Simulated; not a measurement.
# KDyS2, a composed functional: a self-consistent calculation at fixed positions

Program: an electronic-structure code (development build), plane waves with its own PAW datasets. The cell matches entry 2020012 of the Crystallography Open Database, at 0.987 times its volume per atom.

## Input

Lengths are in Å, energies in eV and positions fractional. Keys for the starting density, mixing and convergence are left out.

```yaml
crystal:
  lattice:
    - [2.006656, 3.475628, 0.0]
    - [-2.006656, 3.475628, 0.0]
    - [-2.006656, 1.158539, 7.263751]
  atoms:
    - { symbol: K, position: [0.0, 0.0, 0.0] }
    - { symbol: Dy, position: [0.5, 0.0, 0.5] }
    - { symbol: S, position: [0.2345, 0.531, 0.7035] }
    - { symbol: S, position: [0.7655, 0.469, 0.2965] }
kpoints:
  mp_grid: { grid: [5, 5, 3], shift: [0.0, 0.0, 0.0] }
magnetization:
  spin_polarized: false
scf:
  occupations: { method: fermi_dirac, width: 0.0428 }
  lower_state_search: standard
hamiltonian:
  pseudopotentials: { kind: paw }
  xc: { exchange: r2scan, correlation: pbe }
basis:
  ecutwfc: 500
```

## Result

- Free energy: -13974.7115 eV per cell, -3493.6779 eV per atom (its zero depends on the PAW datasets)
- Energy extrapolated to zero smearing: -13974.6638 eV per cell
- Valence electrons: 41
- k-points at the start of the run: 24
- Spin: not polarised

Electrons near each atom are the smooth valence density's integral over a sphere (radii in Å: K 1.40, Dy 1.40, S 1.32). The spheres may overlap, only waves up to 11 Å⁻¹ are summed, and the values aren't ionic charges.

| Atom | Electrons |
|---|---|
| K 1 | 7.87 |
| Dy 2 | 17.72 |
| S 3 | 5.44 |
| S 4 | 5.44 |

Long-wave Fourier components of the smooth valence density, as its integral over the cell times exp(-iG·r), in electrons:

| h k l | d, Å | Re | Im |
|---|---|---|---|
| 0 0 1 | 7.264 | -13.2 | 0.00 |
| 0 0 2 | 3.632 | 14.0 | 0.00 |
| 0 1 1 | 3.432 | -7.33 | 0.00 |
| 1 0 0 | 3.432 | -7.34 | 0.00 |
| 1 1 0 | 3.432 | -7.34 | 0.00 |
| 0 1 0 | 3.311 | 12.7 | 0.00 |
| 1 0 -1 | 3.311 | 12.7 | 0.00 |
| 1 1 1 | 3.311 | 12.7 | 0.00 |
| 0 1 2 | 2.930 | 22.1 | 0.00 |
| 1 0 1 | 2.930 | 22.1 | 0.00 |
| 1 1 -1 | 2.930 | 22.1 | 0.00 |
| 0 1 -1 | 2.717 | -4.99 | 0.00 |
| 1 0 -2 | 2.717 | -4.99 | 0.00 |
| 1 1 2 | 2.717 | -4.99 | 0.00 |

This state isn't known to be the ground state.
